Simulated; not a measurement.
# GdO2Rb, r2SCAN0: a self-consistent calculation at fixed positions

Program: an electronic-structure code (development build), plane waves with its own PAW datasets. The cell matches entry 1534332 of the Crystallography Open Database, at 1.022 times its volume per atom.

## Input

Lengths are in Å, energies in eV and positions fractional. Keys for the starting density, mixing and convergence are left out.

```yaml
crystal:
  lattice:
    - [3.573568, 0.0, 0.0]
    - [-1.786784, 3.094803, 0.0]
    - [-1.786784, 1.031601, 6.573703]
  atoms:
    - { symbol: Gd, position: [0.5, 0.5, 0.5], spin: 7.0 }
    - { symbol: O, position: [0.22, 0.78, 0.66], spin: 0.0 }
    - { symbol: O, position: [0.78, 0.22, 0.34], spin: 0.0 }
    - { symbol: Rb, position: [0.0, 0.0, 0.0], spin: 0.0 }
kpoints:
  mp_grid: { grid: [4, 4, 2], shift: [0, 0, 0] }
magnetization:
  spin_polarized: true
scf:
  occupations: { method: methfessel_paxton, width: 0.1383 }
hamiltonian:
  pseudopotentials: { kind: paw }
  xc: r2scan0
basis:
  ecutwfc: 500
```

## Result

The hybrid ran on the mesh above. Its free energy and density were then corrected to a 6×6×3 mesh, by adding the change that an r2SCAN run showed between the two meshes.

- Free energy: -13764.3701 eV per cell, -3441.0925 eV per atom (its zero depends on the PAW datasets)
- Valence electrons: 39
- k-points at the start of the run: 14
- Spin: collinear
- Total spin moment of the cell: about 7.0 μB

Electrons near each atom are the smooth valence density's integral over a sphere (radii in Å: Gd 1.40, O 0.95, Rb 1.40). The spheres may overlap, only waves up to 11 Å⁻¹ are summed, and the values aren't ionic charges. The spin moments are the program's own, from other spheres that don't overlap.

| Atom | Electrons | Spin moment, μB |
|---|---|---|
| Gd 1 | 15.80 | 6.90 |
| O 2 | 5.73 | -0.03 |
| O 3 | 5.73 | -0.03 |
| Rb 4 | 7.49 | 0.00 |

Long-wave Fourier components of the smooth valence density, as its integral over the cell times exp(-iG·r), in electrons:

| h k l | d, Å | Re | Im |
|---|---|---|---|
| 0 0 1 | 6.574 | -14.5 | 0.00 |
| 0 0 2 | 3.287 | 11.6 | 0.00 |
| 0 1 0 | 3.057 | -4.51 | 0.00 |
| 1 0 0 | 3.057 | -4.51 | 0.00 |
| 1 -1 -1 | 3.057 | -4.51 | 0.00 |
| 0 1 1 | 2.953 | 5.80 | 0.00 |
| 1 0 -1 | 2.953 | 5.80 | 0.00 |
| 1 -1 0 | 2.953 | 5.80 | 0.00 |
| 0 1 -1 | 2.621 | 18.8 | 0.00 |
| 1 0 1 | 2.621 | 18.8 | 0.00 |
| 1 -1 -2 | 2.621 | 18.8 | 0.00 |
| 0 1 2 | 2.435 | 0.69 | 0.00 |
| 1 0 -2 | 2.435 | 0.69 | 0.00 |
| 1 -1 1 | 2.435 | 0.69 | 0.00 |

This state isn't known to be the ground state.
